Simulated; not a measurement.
# NdMg, LDA +U: a self-consistent calculation at fixed positions

Program: an electronic-structure code (development build), plane waves with its own PAW datasets. The cell is a slab in vacuum. It was generated, and needn't be a real material.

## Input

Lengths are in Å, energies in eV and positions fractional. Keys for the starting density, mixing and convergence are left out.

```yaml
crystal:
  lattice:
    - [3.815624, 0.0, 0.0]
    - [-0.118996, 5.474732, 0.0]
    - [0.0, 0.0, 17.40878053]
  atoms:
    - { symbol: Nd, position: [0.479229, 0.239166, 0.51174064] }
    - { symbol: Mg, position: [0.01518, 0.737443, 0.48825936] }
  symmetry: { detect: false, time_reversal: true }
kpoints:
  mp_grid: { grid: [5, 4, 1], shift: [0.5, 0.5, 0.0] }
magnetization:
  spin_polarized: true
scf:
  occupations: { method: fermi_dirac }
  lower_state_search: "off"
hamiltonian:
  pseudopotentials: { kind: paw }
  xc: lda
  hubbard:
    projectors: all-electron-ortho-atomic
    sites: [{ species: Nd, l: f, u_eff: 2.93 }]
efield:
  axis: 3
  dipole_correction: true
basis:
  ecutwfc: 420
```

## Result

- Free energy: -9042.4390 eV per cell, -4521.2195 eV per atom (its zero depends on the PAW datasets)
- Energy extrapolated to zero smearing: -9042.3766 eV per cell
- Valence electrons: 24
- k-points at the start of the run: 10
- Spin: collinear
- Total spin moment of the cell: about 5.2 μB

Electrons near each atom are the smooth valence density's integral over a sphere (radii in Å: Nd 1.40, Mg 1.40). The spheres may overlap, only waves up to 11 Å⁻¹ are summed, and the values aren't ionic charges. The spin moments are the program's own, from other spheres that don't overlap.

| Atom | Electrons | Spin moment, μB |
|---|---|---|
| Nd 1 | 11.60 | 3.99 |
| Mg 2 | 8.85 | 0.17 |

Eigenvalues of the Hubbard occupation matrices (spin up; spin down):

- Nd 1 4f: 0.00 0.00 0.00 0.78 0.98 0.99 0.99; 0.00 0.00 0.00 0.00 0.00 0.00 0.00

Long-wave Fourier components of the smooth valence density, as the integral over the cell of the density times exp(-iG·r), in electrons:

| h k l | d, Å | Re | Im |
|---|---|---|---|
| 0 0 1 | 17.409 | -23.4 | 0.26 |
| 0 0 2 | 8.704 | 21.8 | -0.45 |
| 0 0 3 | 5.803 | -19.5 | 0.51 |
| 0 1 0 | 5.475 | 0.03 | -1.88 |
| 0 1 1 | 5.223 | 1.33 | 1.87 |
| 0 1 -1 | 5.223 | -1.38 | 1.67 |
| 0 1 2 | 4.634 | -2.59 | -1.65 |
| 0 1 -2 | 4.634 | 2.61 | -1.27 |
| 0 0 4 | 4.352 | 17.1 | -0.42 |
| 0 1 3 | 3.982 | 3.65 | 1.23 |
| 0 1 -3 | 3.982 | -3.61 | 0.70 |
| 1 0 0 | 3.815 | -0.46 | -1.82 |
| 1 0 1 | 3.726 | 0.42 | 0.65 |
| 1 0 -1 | 3.726 | 0.37 | 2.94 |

This state isn't known to be the ground state. An open f shell has many self-consistent states, and a run often ends in a higher one.
